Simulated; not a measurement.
# Ni3Se2Pb2, PBE with spin-orbit coupling: a self-consistent calculation at fixed positions

Program: an electronic-structure code (development build), plane waves with its own PAW datasets. The cell is strained, with displaced atoms. It was generated, and needn't be a real material.

## Input

Lengths are in Å, energies in eV and positions fractional. Keys for the starting density, mixing and convergence are left out.

```yaml
crystal:
  lattice:
    - [2.871061, 4.991853, 0.042866]
    - [-2.871081, 4.991864, -0.024247]
    - [0.056907, -3.318792, 4.828733]
  atoms:
    - { symbol: Ni, position: [0.974245, 0.041053, 0.493992] }
    - { symbol: Ni, position: [0.47917, 0.029888, 0.510611] }
    - { symbol: Ni, position: [0.969426, 0.487705, 0.495777] }
    - { symbol: Se, position: [0.307739, 0.290391, 0.866671] }
    - { symbol: Se, position: [0.739963, 0.735635, 0.155527] }
    - { symbol: Pb, position: [0.475675, 0.476103, 0.480148] }
    - { symbol: Pb, position: [0.054148, 0.019103, 0.005526] }
kpoints:
  mp_grid: { grid: [4, 4, 4], shift: [0.5, 0.0, 0.0] }
magnetization:
  noncollinear: true
  spin_orbit: true
scf:
  occupations: { method: fermi_dirac }
hamiltonian:
  pseudopotentials: { kind: paw_fr }
  xc: pbe
basis:
  ecutwfc: 420
```

## Result

- Free energy: -52349.6164 eV per cell, -7478.5166 eV per atom (its zero depends on the PAW datasets)
- Energy extrapolated to zero smearing: -52349.5440 eV per cell
- Valence electrons: 114
- k-points at the start of the run: 32
- Spin: spinor wavefunctions, with every site's spin moment under 0.01 μB

Electrons near each atom are the smooth valence density's integral over a sphere (radii in Å: Ni 1.38, Se 1.40, Pb 1.40). The spheres may overlap, only waves up to 11 Å⁻¹ are summed, and the values aren't ionic charges.

| Atom | Electrons |
|---|---|
| Ni 1 | 17.65 |
| Ni 2 | 17.66 |
| Ni 3 | 17.50 |
| Se 4 | 15.16 |
| Se 5 | 15.06 |
| Pb 6 | 12.02 |
| Pb 7 | 11.98 |

Long-wave Fourier components of the smooth valence density, as its integral over the cell times exp(-iG·r), in electrons:

| h k l | d, Å | Re | Im |
|---|---|---|---|
| 0 0 1 | 4.834 | -31.2 | -2.83 |
| 1 0 0 | 4.740 | 9.46 | -0.71 |
| 1 1 -1 | 4.715 | 7.53 | 1.12 |
| 0 1 0 | 4.681 | 10.6 | -10.7 |
| 0 1 -1 | 4.139 | -17.8 | 6.84 |
| 1 1 0 | 4.119 | -20.0 | -0.66 |
| 1 0 -1 | 4.061 | -19.3 | -2.17 |
| 1 0 1 | 2.962 | 14.4 | -8.45 |
| 1 1 -2 | 2.928 | 13.2 | -9.72 |
| 0 1 1 | 2.905 | 15.4 | 6.47 |
| 1 2 -1 | 2.879 | 21.3 | -8.01 |
| 2 1 -1 | 2.879 | 17.5 | -5.77 |
| 1 -1 0 | 2.870 | 21.3 | -3.24 |
| 0 1 -2 | 2.526 | -5.96 | -5.77 |

This state isn't known to be the ground state.
